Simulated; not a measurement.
# Zn6Sm2Ge3Be, a composed functional: a self-consistent calculation at fixed positions

Program: an electronic-structure code (development build), plane waves with its own PAW datasets. The cell is a crystal's, with a point defect. It was generated, and needn't be a real material.

## Input

Lengths are in Å, energies in eV and positions fractional. Keys for the starting density, mixing and convergence are left out.

```yaml
crystal:
  lattice:
    - [7.67915, -0.023076, 0.051377]
    - [-3.85956, 6.551545, -0.136599]
    - [0.027349, -0.068172, 4.005613]
  atoms:
    - { symbol: Zn, position: [0.193397, 0.013117, 0.001163] }
    - { symbol: Zn, position: [0.78571, 0.785644, 0.957617] }
    - { symbol: Zn, position: [0.033595, 0.173898, 0.981251] }
    - { symbol: Sm, position: [0.338855, 0.650571, 0.995448] }
    - { symbol: Sm, position: [0.679621, 0.35087, 0.971673] }
    - { symbol: Ge, position: [0.392312, 0.99869, 0.458149] }
    - { symbol: Ge, position: [0.626841, 0.608878, 0.53846] }
    - { symbol: Ge, position: [0.985682, 0.381418, 0.510041] }
    - { symbol: Zn, position: [0.73284, 0.999629, 0.523986] }
    - { symbol: Zn, position: [0.313276, 0.30787, 0.490636] }
    - { symbol: Zn, position: [0.995556, 0.704087, 0.506911] }
    - { symbol: Be, position: [0.971978, 0.966494, 0.57747] }
kpoints:
  mp_grid: { grid: [3, 3, 5], shift: [0.0, 0.0, 0.0] }
magnetization:
  spin_polarized: false
scf:
  occupations: { method: fermi_dirac, width: 0.0351 }
  lower_state_search: standard
hamiltonian:
  pseudopotentials: { kind: paw }
  xc: { exchange: r2scan, correlation: pbe }
basis:
  ecutwfc: 500
```

## Result

- Free energy: -49455.7335 eV per cell, -4121.3111 eV per atom (its zero depends on the PAW datasets)
- Energy extrapolated to zero smearing: -49455.7179 eV per cell
- Valence electrons: 148
- k-points at the start of the run: 23
- Spin: not polarised

Electrons near each atom are the smooth valence density's integral over a sphere (radii in Å: Zn 1.40, Sm 1.40, Ge 1.40, Be 1.31). The spheres may overlap, only waves up to 11 Å⁻¹ are summed, and the values aren't ionic charges.

| Atom | Electrons |
|---|---|
| Zn 1 | 11.69 |
| Zn 2 | 11.96 |
| Zn 3 | 11.75 |
| Sm 4 | 13.75 |
| Sm 5 | 13.82 |
| Ge 6 | 13.08 |
| Ge 7 | 13.57 |
| Ge 8 | 13.15 |
| Zn 9 | 11.56 |
| Zn 10 | 11.40 |
| Zn 11 | 11.55 |
| Be 12 | 2.67 |

Long-wave Fourier components of the smooth valence density, as its integral over the cell times exp(-iG·r), in electrons:

| h k l | d, Å | Re | Im |
|---|---|---|---|
| 1 -1 0 | 6.638 | 12.0 | -2.55 |
| 1 0 0 | 6.605 | 4.80 | 2.53 |
| 0 1 0 | 6.537 | 1.24 | 0.23 |
| 0 0 1 | 4.004 | -12.3 | 8.19 |
| 2 -1 0 | 3.839 | -3.98 | 11.6 |
| 1 -2 0 | 3.800 | -3.29 | -10.1 |
| 1 1 0 | 3.781 | -7.32 | -16.1 |
| 1 -1 1 | 3.473 | 7.35 | 6.44 |
| 0 1 -1 | 3.467 | 7.57 | 3.69 |
| 1 0 -1 | 3.432 | 12.9 | -6.89 |
| 1 0 1 | 3.415 | -5.03 | -1.74 |
| 1 -1 -1 | 3.385 | 12.1 | -5.33 |
| 0 1 1 | 3.364 | 3.10 | -3.38 |
| 2 -2 0 | 3.319 | -2.25 | 2.89 |

This state isn't known to be the ground state.
